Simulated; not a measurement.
# Mn2Na2Bi2, PBEsol with spin-orbit coupling: a self-consistent calculation at fixed positions

Program: an electronic-structure code (development build), plane waves with its own PAW datasets. The cell is a known structure type with other elements put in, at an estimated volume. It was generated, and needn't be a real material.

## Input

Lengths are in Å, energies in eV and positions fractional. Keys for the starting density, mixing and convergence are left out.

```yaml
crystal:
  lattice:
    - [1.803233, 3.123286, 0.0]
    - [-1.803233, 3.123286, 0.0]
    - [0.0, 0.0, 11.794049]
  atoms:
    - { symbol: Mn, position: [0.0, 0.0, 4.0e-05], spin: 4.5, spin_axis: [0.0, 0.0, 1.0] }
    - { symbol: Mn, position: [0.0, 0.0, 0.50004], spin: 4.5, spin_axis: [0.0, 0.0, 1.0] }
    - { symbol: Na, position: [0.3333, 0.3334, 0.2466] }
    - { symbol: Na, position: [0.6666, 0.6667, 0.7466] }
    - { symbol: Bi, position: [0.6667, 0.6666, 0.098] }
    - { symbol: Bi, position: [0.3334, 0.3333, 0.598] }
kpoints:
  mp_grid: { grid: [6, 6, 2], shift: [0.0, 0.0, 0.0] }
magnetization:
  noncollinear: true
  spin_orbit: true
scf:
  occupations: { method: gaussian, width: 0.2371 }
hamiltonian:
  pseudopotentials: { kind: paw_fr }
  xc: pbesol
basis:
  ecutwfc: 420
```

## Result

- Free energy: -35248.8019 eV per cell, -5874.8003 eV per atom (its zero depends on the PAW datasets)
- Energy extrapolated to zero smearing: -35248.7539 eV per cell
- Valence electrons: 78
- k-points at the start of the run: 42
- Spin: spinor wavefunctions
- Total spin moment of the cell: about (0.0, 0.0, 5.7) μB

Electrons near each atom are the smooth valence density's integral over a sphere (radii in Å: Mn 1.40, Na 1.40, Bi 1.40). The spheres may overlap, only waves up to 11 Å⁻¹ are summed, and the values aren't ionic charges. The spin moments are the program's own, under a smooth weight round each atom that overlaps its neighbours', so an atom can show some of a neighbour's spin and they needn't add up to the total.

| Atom | Electrons | Spin moment (x, y, z), μB |
|---|---|---|
| Mn 1 | 14.72 | 0.00, 0.00, 2.65 |
| Mn 2 | 14.72 | 0.00, 0.00, 2.65 |
| Na 3 | 8.49 | 0.00, 0.00, -0.01 |
| Na 4 | 8.49 | 0.00, 0.00, -0.01 |
| Bi 5 | 13.47 | 0.00, 0.00, 0.02 |
| Bi 6 | 13.47 | 0.00, 0.00, 0.02 |

Long-wave Fourier components of the smooth valence density, as its integral over the cell times exp(-iG·r), in electrons:

| h k l | d, Å | Re | Im |
|---|---|---|---|
| 0 0 2 | 5.897 | 19.2 | -24.3 |
| 0 1 0 | 3.123 | 6.17 | 0.00 |
| 1 0 0 | 3.123 | 6.17 | 0.00 |
| 1 1 0 | 3.123 | 6.18 | 0.00 |
| 0 1 1 | 3.019 | -3.46 | 11.0 |
| 0 1 -1 | 3.019 | 3.46 | 11.0 |
| 1 0 1 | 3.019 | -3.46 | 11.0 |
| 1 0 -1 | 3.019 | 3.46 | 11.0 |
| 1 1 1 | 3.019 | 3.46 | -11.0 |
| 1 1 -1 | 3.019 | -3.46 | -11.0 |
| 0 0 4 | 2.949 | 21.6 | -8.73 |
| 0 1 2 | 2.760 | 23.7 | 6.83 |
| 0 1 -2 | 2.760 | 23.7 | -6.83 |
| 1 0 2 | 2.760 | 23.7 | 6.83 |

This state isn't known to be the ground state.
